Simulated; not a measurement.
# Yb2N4H8Ho2P2O8, PBE: a self-consistent calculation at fixed positions

Program: an electronic-structure code (development build), plane waves with its own PAW datasets. The cell is a stack of two films. It was generated, and needn't be a real material.

## Input

Lengths are in Å, energies in eV and positions fractional. Keys for the starting density, mixing and convergence are left out.

```yaml
crystal:
  lattice:
    - [5.312014, 0.034015, -0.070278]
    - [-2.540724, -5.200561, -0.0405]
    - [-0.124949, 0.13071, 9.642239]
  atoms:
    - { symbol: Yb, position: [0.930555, 0.914725, 0.056925] }
    - { symbol: Yb, position: [0.245918, 0.512782, 0.170073] }
    - { symbol: "N", position: [0.73701, 0.519428, 0.170644] }
    - { symbol: "N", position: [0.052767, 0.117669, 0.293955] }
    - { symbol: "N", position: [0.439416, 0.916518, 0.051404] }
    - { symbol: "N", position: [0.33044, 0.715414, 0.413765] }
    - { symbol: H, position: [0.719203, 0.488015, 0.2736] }
    - { symbol: H, position: [0.152533, 0.019838, 0.320616] }
    - { symbol: H, position: [0.667877, 0.364196, 0.125654] }
    - { symbol: H, position: [0.83245, 0.022125, 0.320872] }
    - { symbol: H, position: [0.532991, 0.073224, 0.097812] }
    - { symbol: H, position: [0.242954, 0.814799, 0.390647] }
    - { symbol: H, position: [0.660518, 0.354141, 0.43446] }
    - { symbol: H, position: [0.550695, 0.82165, 0.383484] }
    - { symbol: Ho, position: [0.542538, 0.969819, 0.87833] }
    - { symbol: Ho, position: [0.541568, 0.477989, 0.633618] }
    - { symbol: P, position: [0.035128, 0.97024, 0.634219] }
    - { symbol: P, position: [0.03219, 0.464306, 0.876603] }
    - { symbol: O, position: [0.964663, 0.729179, 0.543755] }
    - { symbol: O, position: [0.959156, 0.222214, 0.963693] }
    - { symbol: O, position: [0.797546, 0.904485, 0.713179] }
    - { symbol: O, position: [0.792175, 0.396536, 0.79428] }
    - { symbol: O, position: [0.108241, 0.717326, 0.96268] }
    - { symbol: O, position: [0.285039, 0.034904, 0.716083] }
    - { symbol: O, position: [0.285178, 0.535646, 0.792109] }
    - { symbol: O, position: [0.100773, 0.203214, 0.548522] }
kpoints:
  mp_grid: { grid: [4, 4, 2], shift: [0.5, 0.0, 0.5] }
magnetization:
  spin_polarized: false
scf:
  occupations: { method: fermi_dirac }
  lower_state_search: "off"
hamiltonian:
  pseudopotentials: { kind: paw }
  xc: pbe
basis:
  ecutwfc: 420
```

## Result

- Free energy: -57941.0979 eV per cell, -2228.5038 eV per atom (its zero depends on the PAW datasets)
- Energy extrapolated to zero smearing: -57940.3166 eV per cell
- Valence electrons: 176
- k-points at the start of the run: 16
- Spin: not polarised

Electrons near each atom are the smooth valence density's integral over a sphere (radii in Å: Yb 1.40, N 1.02, H 0.66, Ho 1.40, P 1.39, O 0.95). The spheres may overlap, only waves up to 11 Å⁻¹ are summed, and the values aren't ionic charges.

| Atom | Electrons |
|---|---|
| Yb 1 | 22.64 |
| Yb 2 | 22.03 |
| N 3 | 5.42 |
| N 4 | 5.21 |
| N 5 | 5.57 |
| N 6 | 5.16 |
| H 7 | 0.97 |
| H 8 | 1.07 |
| H 9 | 1.23 |
| H 10 | 0.84 |
| H 11 | 1.19 |
| H 12 | 1.20 |
| H 13 | 0.55 |
| H 14 | 0.85 |
| Ho 15 | 20.06 |
| Ho 16 | 19.06 |
| P 17 | 11.71 |
| P 18 | 11.03 |
| O 19 | 5.89 |
| O 20 | 6.07 |
| O 21 | 6.12 |
| O 22 | 6.15 |
| O 23 | 6.05 |
| O 24 | 6.09 |
| O 25 | 6.00 |
| O 26 | 5.91 |

Long-wave Fourier components of the smooth valence density, as its integral over the cell times exp(-iG·r), in electrons:

| h k l | d, Å | Re | Im |
|---|---|---|---|
| 0 0 1 | 9.637 | 33.7 | 17.2 |
| 0 1 0 | 5.183 | 0.95 | 16.6 |
| 0 0 2 | 4.818 | 1.52 | -28.4 |
| 1 0 0 | 4.756 | 7.54 | -8.85 |
| 1 -1 0 | 4.697 | 14.3 | 17.9 |
| 0 1 -1 | 4.619 | 16.2 | 0.28 |
| 0 1 1 | 4.512 | 26.2 | 20.9 |
| 1 0 -1 | 4.327 | 29.3 | 23.8 |
| 1 -1 -1 | 4.239 | -34.4 | 23.4 |
| 1 -1 1 | 4.206 | -5.68 | 14.0 |
| 1 0 1 | 4.205 | -4.67 | -17.5 |
| 0 1 -2 | 3.579 | 21.7 | -12.4 |
| 0 1 2 | 3.481 | 27.9 | 35.9 |
| 1 0 -2 | 3.447 | 23.4 | 17.3 |

This state isn't known to be the ground state.
